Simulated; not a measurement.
# Ca3GeO, PBE: a self-consistent calculation at fixed positions

Program: an electronic-structure code (development build), plane waves with its own PAW datasets. The cell is strained, with displaced atoms. It was generated, and needn't be a real material.

## Input

Lengths are in Å, energies in eV and positions fractional. Keys for the starting density, mixing and convergence are left out.

```yaml
crystal:
  lattice:
    - [4.775964, -0.001236, 0.022239]
    - [-0.001236, 4.805848, 0.047836]
    - [0.022239, 0.047836, 4.732943]
  atoms:
    - { symbol: Ca, position: [0.51642, 0.051134, 0.991102] }
    - { symbol: Ca, position: [0.978519, 0.52641, 0.929003] }
    - { symbol: Ca, position: [0.065174, 0.016597, 0.544144] }
    - { symbol: Ge, position: [0.500387, 0.513442, 0.504141] }
    - { symbol: O, position: [0.988939, 0.991099, 0.998627] }
kpoints:
  mp_grid: { grid: [4, 4, 4], shift: [0.0, 0.0, 0.5] }
magnetization:
  spin_polarized: false
scf:
  occupations: { method: fermi_dirac }
  lower_state_search: "off"
hamiltonian:
  pseudopotentials: { kind: paw }
  xc: pbe
basis:
  ecutwfc: 420
```

## Result

- Free energy: -10317.5442 eV per cell, -2063.5088 eV per atom (its zero depends on the PAW datasets)
- Energy extrapolated to zero smearing: -10317.5429 eV per cell
- Valence electrons: 50
- k-points at the start of the run: 32
- Spin: not polarised

Electrons near each atom are the smooth valence density's integral over a sphere (radii in Å: Ca 1.40, Ge 1.40, O 0.95). The spheres may overlap, only waves up to 11 Å⁻¹ are summed, and the values aren't ionic charges.

| Atom | Electrons |
|---|---|
| Ca 1 | 8.54 |
| Ca 2 | 8.57 |
| Ca 3 | 8.62 |
| Ge 4 | 12.87 |
| O 5 | 5.67 |

Long-wave Fourier components of the smooth valence density, as its integral over the cell times exp(-iG·r), in electrons:

| h k l | d, Å | Re | Im |
|---|---|---|---|
| 0 1 0 | 4.805 | 0.66 | -0.59 |
| 1 0 0 | 4.776 | 0.29 | -0.80 |
| 0 0 1 | 4.732 | 0.49 | 6.13 |
| 0 1 1 | 3.406 | 9.55 | -1.83 |
| 1 -1 0 | 3.388 | 9.23 | -4.08 |
| 1 1 0 | 3.386 | 8.81 | -0.53 |
| 1 0 1 | 3.377 | 9.46 | 7.64 |
| 1 0 -1 | 3.346 | 8.87 | 0.47 |
| 0 1 -1 | 3.338 | 9.78 | -0.13 |
| 1 1 1 | 2.781 | -18.2 | 5.17 |
| 1 -1 -1 | 2.765 | -20.3 | -0.94 |
| 1 -1 1 | 2.745 | -17.9 | -2.47 |
| 1 1 -1 | 2.727 | -19.0 | 7.01 |
| 0 2 0 | 2.403 | 24.4 | -6.11 |

This state isn't known to be the ground state.
